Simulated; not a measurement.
# O3TiCd, HSE06: a self-consistent calculation at fixed positions

Program: an electronic-structure code (development build), plane waves with its own PAW datasets. The cell is a crystal's, with a point defect. It was generated, and needn't be a real material.

## Input

Lengths are in Å, energies in eV and positions fractional. Keys for the starting density, mixing and convergence are left out.

```yaml
crystal:
  lattice:
    - [3.705138, 0.001604, 0.007391]
    - [0.001604, 3.70327, 0.013598]
    - [0.007391, 0.013598, 3.705874]
  atoms:
    - { symbol: O, position: [0.023351, 0.994299, 0.022405], spin: 0.0 }
    - { symbol: Ti, position: [0.5355, 0.516443, 0.516309], spin: 1.0 }
    - { symbol: O, position: [0.971164, 0.957049, 0.512129], spin: 0.0 }
    - { symbol: O, position: [0.507097, 0.055596, 0.002362], spin: 0.0 }
    - { symbol: Cd, position: [0.013709, 0.481502, 0.035437], spin: 0.0 }
kpoints:
  mp_grid: { grid: [5, 5, 5], shift: [0, 0, 0] }
magnetization:
  spin_polarized: true
scf:
  occupations: { method: fermi_dirac, width: 0.0201 }
hamiltonian:
  pseudopotentials: { kind: paw }
  xc: hse06
basis:
  ecutwfc: 420
```

## Result

- Free energy: -12445.9805 eV per cell, -2489.1961 eV per atom (its zero depends on the PAW datasets)
- Energy extrapolated to zero smearing: -12445.9802 eV per cell
- Valence electrons: 50
- k-points at the start of the run: 63
- Spin: collinear
- Total spin moment of the cell: about 1.6 μB

Electrons near each atom are the smooth valence density's integral over a sphere (radii in Å: O 0.95, Ti 1.40, Cd 1.40). The spheres may overlap, only waves up to 11 Å⁻¹ are summed, and the values aren't ionic charges. The spin moments are the program's own, from other spheres that don't overlap.

| Atom | Electrons | Spin moment, μB |
|---|---|---|
| O 1 | 5.81 | 0.06 |
| Ti 2 | 10.73 | 1.23 |
| O 3 | 5.55 | -0.02 |
| O 4 | 5.55 | 0.00 |
| Cd 5 | 19.82 | 0.04 |

Long-wave Fourier components of the smooth valence density, as its integral over the cell times exp(-iG·r), in electrons:

| h k l | d, Å | Re | Im |
|---|---|---|---|
| 0 0 1 | 3.706 | 11.3 | -2.86 |
| 1 0 0 | 3.705 | 11.7 | 0.99 |
| 0 1 0 | 3.703 | -9.05 | -1.08 |
| 0 1 1 | 2.629 | -2.04 | -2.66 |
| 1 0 1 | 2.625 | 13.6 | -7.10 |
| 1 1 0 | 2.620 | -2.21 | 0.43 |
| 1 -1 0 | 2.618 | -1.46 | -0.67 |
| 1 0 -1 | 2.615 | 14.5 | -0.07 |
| 0 1 -1 | 2.610 | -1.10 | -6.06 |
| 1 1 1 | 2.148 | -17.6 | 3.48 |
| 1 -1 -1 | 2.141 | -18.4 | -1.23 |
| 1 -1 1 | 2.136 | -17.5 | 3.91 |
| 1 1 -1 | 2.131 | -17.4 | -1.64 |
| 0 0 2 | 1.853 | 19.8 | -5.76 |

This state isn't known to be the ground state. A hybrid can settle in a wrong state on a partly filled d or f shell, so these values are doubtful.
